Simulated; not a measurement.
# Se4SnCdCu2, PBE: a self-consistent calculation at fixed positions

Program: an electronic-structure code (development build), plane waves with its own PAW datasets. The cell is strained, with displaced atoms. It was generated, and needn't be a real material.

## Input

Lengths are in Å, energies in eV and positions fractional. Keys for the starting density, mixing and convergence are left out.

```yaml
crystal:
  lattice:
    - [0.018369, 5.922481, -0.224557]
    - [5.880505, 0.018369, -0.060143]
    - [3.008222, 3.189911, -5.862308]
  atoms:
    - { symbol: Se, position: [0.395818, 0.416128, 0.716312] }
    - { symbol: Se, position: [0.590221, 0.122153, 0.283148] }
    - { symbol: Se, position: [0.868702, 0.871302, 0.72399] }
    - { symbol: Se, position: [0.125294, 0.59721, 0.2828] }
    - { symbol: Sn, position: [0.500681, 0.500045, 0.005176] }
    - { symbol: Cd, position: [0.008408, 0.995468, 0.000978] }
    - { symbol: Cu, position: [0.746212, 0.242313, 0.50529] }
    - { symbol: Cu, position: [0.230141, 0.744061, 0.509498] }
kpoints:
  mp_grid: { grid: [4, 4, 3], shift: [0.5, 0.5, 0.5] }
magnetization:
  spin_polarized: false
scf:
  occupations: { method: fermi_dirac }
  lower_state_search: "off"
hamiltonian:
  pseudopotentials: { kind: paw }
  xc: pbe
basis:
  ecutwfc: 420
```

## Result

- Free energy: -49407.8662 eV per cell, -6175.9833 eV per atom (its zero depends on the PAW datasets)
- Energy extrapolated to zero smearing: -49407.8624 eV per cell
- Valence electrons: 136
- k-points at the start of the run: 24
- Spin: not polarised

Electrons near each atom are the smooth valence density's integral over a sphere (radii in Å: Se 1.40, Sn 1.40, Cd 1.40, Cu 1.40). The spheres may overlap, only waves up to 11 Å⁻¹ are summed, and the values aren't ionic charges.

| Atom | Electrons |
|---|---|
| Se 1 | 15.05 |
| Se 2 | 15.08 |
| Se 3 | 15.19 |
| Se 4 | 15.14 |
| Sn 5 | 12.38 |
| Cd 6 | 18.65 |
| Cu 7 | 18.53 |
| Cu 8 | 18.64 |

Long-wave Fourier components of the smooth valence density, as its integral over the cell times exp(-iG·r), in electrons:

| h k l | d, Å | Re | Im |
|---|---|---|---|
| 0 0 1 | 5.707 | -16.8 | 1.24 |
| 1 0 1 | 5.419 | 1.71 | 0.35 |
| 0 1 1 | 5.270 | 1.81 | 0.02 |
| 0 1 0 | 5.184 | 2.34 | 1.86 |
| 1 0 0 | 5.092 | 4.16 | -1.35 |
| 1 1 1 | 4.179 | -6.14 | -3.87 |
| 1 -1 0 | 4.157 | -6.39 | -0.81 |
| 1 1 2 | 3.486 | 54.7 | -46.6 |
| 1 -1 1 | 3.425 | 52.6 | 43.4 |
| 1 0 2 | 3.316 | 9.28 | 0.43 |
| 1 -1 -1 | 3.299 | 55.3 | -43.5 |
| 1 1 0 | 3.267 | 51.7 | 47.6 |
| 0 1 2 | 3.224 | 9.97 | 0.48 |
| 0 1 -1 | 3.165 | 10.6 | 1.13 |

This state isn't known to be the ground state.
